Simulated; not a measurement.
# N2H12B2, PBE: a self-consistent calculation at fixed positions

Program: an electronic-structure code (development build), plane waves with its own PAW datasets. The cell is a crystal's, with a point defect. It was generated, and needn't be a real material.

## Input

Lengths are in Å, energies in eV and positions fractional. Keys for the starting density, mixing and convergence are left out.

```yaml
crystal:
  lattice:
    - [5.093813, -0.02042, -0.250549]
    - [-0.018497, 4.897508, 0.072179]
    - [-0.231554, 0.073641, 4.998026]
  atoms:
    - { symbol: "N", position: [0.000242, 0.250073, 0.325203] }
    - { symbol: "N", position: [0.497385, 0.746567, 0.804673] }
    - { symbol: H, position: [0.990934, 0.464941, 0.35194] }
    - { symbol: H, position: [0.498683, 0.554151, 0.847139] }
    - { symbol: H, position: [0.129579, 0.144042, 0.390916] }
    - { symbol: B, position: [0.348864, 0.833717, 0.895691] }
    - { symbol: H, position: [0.871831, 0.144008, 0.397114] }
    - { symbol: H, position: [0.641462, 0.854383, 0.893254] }
    - { symbol: H, position: [0.00716, 0.191448, 0.004584] }
    - { symbol: B, position: [0.498273, 0.812468, 0.496244] }
    - { symbol: H, position: [0.002127, 0.939124, 0.921061] }
    - { symbol: H, position: [0.499585, 0.052329, 0.420656] }
    - { symbol: H, position: [0.167964, 0.258098, 0.882596] }
    - { symbol: H, position: [0.323962, 0.73211, 0.409653] }
    - { symbol: H, position: [0.816644, 0.254808, 0.905822] }
    - { symbol: H, position: [0.683953, 0.718392, 0.396896] }
kpoints:
  mp_grid: { grid: [4, 4, 4], shift: [0.0, 0.0, 0.0] }
magnetization:
  spin_polarized: false
scf:
  occupations: { method: fermi_dirac }
  lower_state_search: "off"
hamiltonian:
  pseudopotentials: { kind: paw }
  xc: pbe
basis:
  ecutwfc: 420
```

## Result

- Free energy: -1255.9826 eV per cell, -78.4989 eV per atom (its zero depends on the PAW datasets)
- Energy extrapolated to zero smearing: -1255.9813 eV per cell
- Valence electrons: 28
- k-points at the start of the run: 36
- Spin: not polarised

Electrons near each atom are the smooth valence density's integral over a sphere (radii in Å: N 1.02, H 0.66, B 1.15). The spheres may overlap, only waves up to 11 Å⁻¹ are summed, and the values aren't ionic charges.

| Atom | Electrons |
|---|---|
| N 1 | 5.69 |
| N 2 | 6.21 |
| H 3 | 0.85 |
| H 4 | 1.02 |
| H 5 | 1.28 |
| B 6 | 4.65 |
| H 7 | 1.16 |
| H 8 | 1.00 |
| H 9 | 0.62 |
| B 10 | 3.94 |
| H 11 | 0.52 |
| H 12 | 0.77 |
| H 13 | 0.61 |
| H 14 | 0.95 |
| H 15 | 0.57 |
| H 16 | 0.79 |

Long-wave Fourier components of the smooth valence density, as its integral over the cell times exp(-iG·r), in electrons:

| h k l | d, Å | Re | Im |
|---|---|---|---|
| 1 0 0 | 5.077 | -1.89 | -1.39 |
| 0 0 1 | 4.979 | -1.13 | 0.86 |
| 0 1 0 | 4.896 | 3.43 | 2.37 |
| 1 0 -1 | 3.737 | -1.32 | 7.19 |
| 0 1 1 | 3.542 | -7.44 | 1.49 |
| 1 -1 0 | 3.534 | -1.34 | 12.4 |
| 1 1 0 | 3.514 | 0.23 | -13.3 |
| 0 1 -1 | 3.442 | 7.38 | 1.07 |
| 1 0 1 | 3.397 | 0.09 | -8.29 |
| 1 -1 -1 | 3.008 | 1.26 | -1.69 |
| 1 1 -1 | 2.934 | 1.66 | -0.19 |
| 1 1 1 | 2.812 | 2.14 | 1.86 |
| 1 -1 1 | 2.770 | 0.90 | -0.73 |
| 2 0 0 | 2.538 | 7.72 | 0.59 |

This state isn't known to be the ground state.
